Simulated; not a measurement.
# O3Sc2, a composed functional: a self-consistent calculation at fixed positions

Program: an electronic-structure code (development build), plane waves with its own PAW datasets. The cell is a known structure type with other elements put in, at an estimated volume. It was generated, and needn't be a real material.

## Input

Lengths are in Å, energies in eV and positions fractional. Keys for the starting density, mixing and convergence are left out.

```yaml
crystal:
  lattice:
    - [3.621992, 0.0, 0.0]
    - [-1.810996, 3.136739, 0.0]
    - [0.0, 0.0, 5.618804]
  atoms:
    - { symbol: O, position: [0.3333, 0.6667, 0.63] }
    - { symbol: O, position: [0.6667, 0.3333, 0.37] }
    - { symbol: O, position: [0.0, 0.0, 0.0] }
    - { symbol: Sc, position: [0.3333, 0.6667, 0.235] }
    - { symbol: Sc, position: [0.6667, 0.3333, 0.765] }
kpoints:
  mp_grid: { grid: [6, 6, 3], shift: [0.0, 0.0, 0.0] }
magnetization:
  spin_polarized: false
scf:
  occupations: { method: tetrahedron }
  lower_state_search: "off"
hamiltonian:
  pseudopotentials: { kind: paw }
  xc: { exchange: { rpw86: 0.18, pbe: 0.82 }, correlation: pbe }
basis:
  ecutwfc: 420
```

## Result

- Free energy: -5992.7667 eV per cell, -1198.5533 eV per atom (its zero depends on the PAW datasets)
- Valence electrons: 40
- k-points at the start of the run: 34
- Spin: not polarised

Electrons near each atom are the smooth valence density's integral over a sphere (radii in Å: O 0.95, Sc 1.40). The spheres may overlap, only waves up to 11 Å⁻¹ are summed, and the values aren't ionic charges.

| Atom | Electrons |
|---|---|
| O 1 | 5.66 |
| O 2 | 5.66 |
| O 3 | 5.59 |
| Sc 4 | 9.51 |
| Sc 5 | 9.51 |

Long-wave Fourier components of the smooth valence density, as the integral over the cell of the density times exp(-iG·r), in electrons:

| h k l | d, Å | Re | Im |
|---|---|---|---|
| 0 0 1 | 5.619 | -0.49 | 0.00 |
| 0 1 0 | 3.137 | -6.49 | 0.00 |
| 1 0 0 | 3.137 | -6.49 | 0.00 |
| 1 -1 0 | 3.137 | -6.50 | 0.00 |
| 0 0 2 | 2.809 | -7.99 | 0.00 |
| 0 1 1 | 2.739 | 11.2 | 0.00 |
| 0 1 -1 | 2.739 | 2.07 | 0.00 |
| 1 0 1 | 2.739 | 2.07 | 0.00 |
| 1 0 -1 | 2.739 | 11.2 | 0.00 |
| 1 -1 1 | 2.739 | 11.2 | 0.00 |
| 1 -1 -1 | 2.739 | 2.07 | 0.00 |
| 0 1 2 | 2.093 | 14.7 | 0.00 |
| 0 1 -2 | 2.093 | 0.71 | 0.00 |
| 1 0 2 | 2.093 | 0.71 | 0.00 |

This state isn't known to be the ground state.
